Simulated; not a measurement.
# Al2LaBi2, HSE06: a self-consistent calculation at fixed positions

Program: an electronic-structure code (development build), plane waves with its own PAW datasets. The cell is a known structure type with other elements put in, at an estimated volume. It was generated, and needn't be a real material.

## Input

Lengths are in Å, energies in eV and positions fractional. Keys for the starting density, mixing and convergence are left out.

```yaml
crystal:
  lattice:
    - [0.0, 4.773771, 0.0]
    - [4.773771, 0.0, 0.0]
    - [2.386885, 2.386885, -6.125709]
  atoms:
    - { symbol: Al, position: [0.75, 0.25, 0.5] }
    - { symbol: Al, position: [0.25, 0.75, 0.5] }
    - { symbol: La, position: [0.0, 0.0, 0.0] }
    - { symbol: Bi, position: [0.378, 0.378, 0.244] }
    - { symbol: Bi, position: [0.622, 0.622, 0.756] }
kpoints:
  mp_grid: { grid: [2, 2, 2], shift: [0, 0, 0] }
magnetization:
  spin_polarized: false
scf:
  occupations: { method: methfessel_paxton, width: 0.1594 }
hamiltonian:
  pseudopotentials: { kind: paw }
  xc: hse06
basis:
  ecutwfc: 420
```

## Result

The hybrid ran on the mesh above. Its free energy and density were then corrected to a 4×4×3 mesh, by adding the change that a PBE run showed between the two meshes.

- Free energy: -32131.0217 eV per cell, -6426.2043 eV per atom (its zero depends on the PAW datasets)
- Valence electrons: 47
- k-points at the start of the run: 4
- Spin: not polarised

Electrons near each atom are the smooth valence density's integral over a sphere (radii in Å: Al 1.40, La 1.40, Bi 1.40). The spheres may overlap, only waves up to 11 Å⁻¹ are summed, and the values aren't ionic charges.

| Atom | Electrons |
|---|---|
| Al 1 | 1.94 |
| Al 2 | 1.94 |
| La 3 | 8.06 |
| Bi 4 | 12.99 |
| Bi 5 | 12.99 |

Long-wave Fourier components of the smooth valence density, as its integral over the cell times exp(-iG·r), in electrons:

| h k l | d, Å | Re | Im |
|---|---|---|---|
| 0 0 1 | 6.126 | 5.02 | 0.00 |
| 0 1 0 | 4.448 | -9.25 | 0.00 |
| 1 0 0 | 4.448 | -9.25 | 0.00 |
| 0 1 1 | 4.448 | -9.24 | 0.00 |
| 1 0 1 | 4.448 | -9.24 | 0.00 |
| 1 1 1 | 3.376 | 21.0 | 0.00 |
| 1 -1 0 | 3.376 | 20.9 | 0.00 |
| 0 1 2 | 3.103 | 15.0 | 0.00 |
| 0 1 -1 | 3.103 | 15.0 | 0.00 |
| 1 0 -1 | 3.103 | 15.0 | 0.00 |
| 1 0 2 | 3.103 | 15.0 | 0.00 |
| 0 0 2 | 3.063 | -11.2 | 0.00 |
| 1 1 0 | 2.956 | 5.21 | 0.00 |
| 1 1 2 | 2.956 | 5.22 | 0.00 |

This state isn't known to be the ground state.
